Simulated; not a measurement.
# RuF6Na, PBE: a self-consistent calculation at fixed positions

Program: an electronic-structure code (development build), plane waves with its own PAW datasets. The cell is a known structure type with other elements put in, at an estimated volume. It was generated, and needn't be a real material.

## Input

Lengths are in Å, energies in eV and positions fractional. Keys for the starting density, mixing and convergence are left out.

```yaml
crystal:
  lattice:
    - [4.784232, 0.0, 0.0]
    - [-0.597967, 4.746714, 0.0]
    - [-0.597967, -0.678017, 4.698047]
  atoms:
    - { symbol: Ru, position: [0.0, 0.0, 0.0] }
    - { symbol: F, position: [0.717, 0.789, 0.103] }
    - { symbol: F, position: [0.103, 0.717, 0.789] }
    - { symbol: F, position: [0.789, 0.103, 0.717] }
    - { symbol: F, position: [0.283, 0.211, 0.897] }
    - { symbol: F, position: [0.897, 0.283, 0.211] }
    - { symbol: F, position: [0.211, 0.897, 0.283] }
    - { symbol: Na, position: [0.5, 0.5, 0.5] }
kpoints:
  mp_grid: { grid: [4, 4, 4], shift: [0.5, 0.5, 0.5] }
magnetization:
  spin_polarized: false
scf:
  occupations: { method: fermi_dirac, width: 0.0543 }
  lower_state_search: "off"
hamiltonian:
  pseudopotentials: { kind: paw }
  xc: pbe
basis:
  ecutwfc: 420
```

## Result

- Free energy: -12211.9625 eV per cell, -1526.4953 eV per atom (its zero depends on the PAW datasets)
- Energy extrapolated to zero smearing: -12211.8895 eV per cell
- Valence electrons: 67
- k-points at the start of the run: 12
- Spin: not polarised

Electrons near each atom are the smooth valence density's integral over a sphere (radii in Å: Ru 1.40, F 0.96, Na 1.40). The spheres may overlap, only waves up to 11 Å⁻¹ are summed, and the values aren't ionic charges.

| Atom | Electrons |
|---|---|
| Ru 1 | 18.33 |
| F 2 | 6.81 |
| F 3 | 6.81 |
| F 4 | 6.81 |
| F 5 | 6.81 |
| F 6 | 6.81 |
| F 7 | 6.81 |
| Na 8 | 8.07 |

Long-wave Fourier components of the smooth valence density, as the integral over the cell of the density times exp(-iG·r), in electrons:

| h k l | d, Å | Re | Im |
|---|---|---|---|
| 1 0 0 | 4.698 | 15.4 | 0.00 |
| 0 0 1 | 4.698 | 15.4 | 0.00 |
| 0 1 0 | 4.698 | 15.4 | 0.00 |
| 0 1 -1 | 3.588 | 14.8 | 0.00 |
| 1 0 -1 | 3.588 | 14.8 | 0.00 |
| 1 -1 0 | 3.588 | 14.8 | 0.00 |
| 1 1 0 | 3.107 | 18.6 | 0.00 |
| 0 1 1 | 3.107 | 18.6 | 0.00 |
| 1 0 1 | 3.107 | 18.6 | 0.00 |
| 1 1 -1 | 2.852 | 8.99 | 0.00 |
| 1 -1 1 | 2.852 | 8.99 | 0.00 |
| 1 -1 -1 | 2.852 | 8.99 | 0.00 |
| 1 1 1 | 2.392 | -20.5 | 0.00 |
| 2 0 0 | 2.349 | -0.92 | 0.00 |

This state isn't known to be the ground state.
